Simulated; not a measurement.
# Tb4Se3N2, PBE: a self-consistent calculation at fixed positions

Program: an electronic-structure code (development build), plane waves with its own PAW datasets. The cell is strained, with displaced atoms. It was generated, and needn't be a real material.

## Input

Lengths are in Å, energies in eV and positions fractional. Keys for the starting density, mixing and convergence are left out.

```yaml
crystal:
  lattice:
    - [0.002947, 4.00565, 0.009603]
    - [6.763383, -1.997841, -0.007136]
    - [0.037713, 1.983659, -8.028845]
  atoms:
    - { symbol: Tb, position: [0.109087, 0.860148, 0.636291] }
    - { symbol: Tb, position: [0.884703, 0.132551, 0.359061] }
    - { symbol: Se, position: [0.994625, 0.004357, 0.001639] }
    - { symbol: "N", position: [0.27595, 0.936169, 0.363918] }
    - { symbol: "N", position: [0.704691, 0.066012, 0.642829] }
    - { symbol: Se, position: [0.407909, 0.567614, 0.778032] }
    - { symbol: Se, position: [0.606744, 0.4499, 0.227253] }
    - { symbol: Tb, position: [0.292623, 0.728271, 0.145041] }
    - { symbol: Tb, position: [0.707434, 0.268874, 0.858865] }
kpoints:
  mp_grid: { grid: [5, 3, 3], shift: [0.5, 0.0, 0.5] }
magnetization:
  spin_polarized: false
scf:
  occupations: { method: fermi_dirac }
  lower_state_search: "off"
hamiltonian:
  pseudopotentials: { kind: paw }
  xc: pbe
basis:
  ecutwfc: 420
```

## Result

- Free energy: -56944.4648 eV per cell, -6327.1628 eV per atom (its zero depends on the PAW datasets)
- Energy extrapolated to zero smearing: -56942.9227 eV per cell
- Valence electrons: 134
- k-points at the start of the run: 23
- Spin: not polarised

Electrons near each atom are the smooth valence density's integral over a sphere (radii in Å: Tb 1.40, Se 1.40, N 1.02). The spheres may overlap, only waves up to 11 Å⁻¹ are summed, and the values aren't ionic charges.

| Atom | Electrons |
|---|---|
| Tb 1 | 16.88 |
| Tb 2 | 16.87 |
| Se 3 | 15.13 |
| N 4 | 4.77 |
| N 5 | 4.74 |
| Se 6 | 15.07 |
| Se 7 | 15.09 |
| Tb 8 | 16.88 |
| Tb 9 | 16.88 |

Long-wave Fourier components of the smooth valence density, as its integral over the cell times exp(-iG·r), in electrons:

| h k l | d, Å | Re | Im |
|---|---|---|---|
| 0 0 1 | 8.034 | 12.9 | -0.69 |
| 0 1 0 | 6.765 | 13.8 | 1.52 |
| 0 1 1 | 5.187 | -12.2 | -0.68 |
| 0 1 -1 | 5.162 | -10.2 | -1.10 |
| 0 0 2 | 4.017 | -24.1 | 0.61 |
| 1 0 0 | 3.740 | 3.72 | 1.64 |
| 1 -1 0 | 3.739 | -3.39 | 0.77 |
| 1 0 1 | 3.734 | -5.98 | -0.29 |
| 1 -1 1 | 3.729 | 4.95 | 1.08 |
| 0 1 2 | 3.461 | 67.6 | -1.53 |
| 0 1 -2 | 3.446 | -8.40 | -1.23 |
| 0 2 0 | 3.382 | 6.40 | -3.24 |
| 1 -1 -1 | 3.129 | -0.62 | 2.25 |
| 1 0 -1 | 3.127 | -7.59 | 1.57 |

This state isn't known to be the ground state.
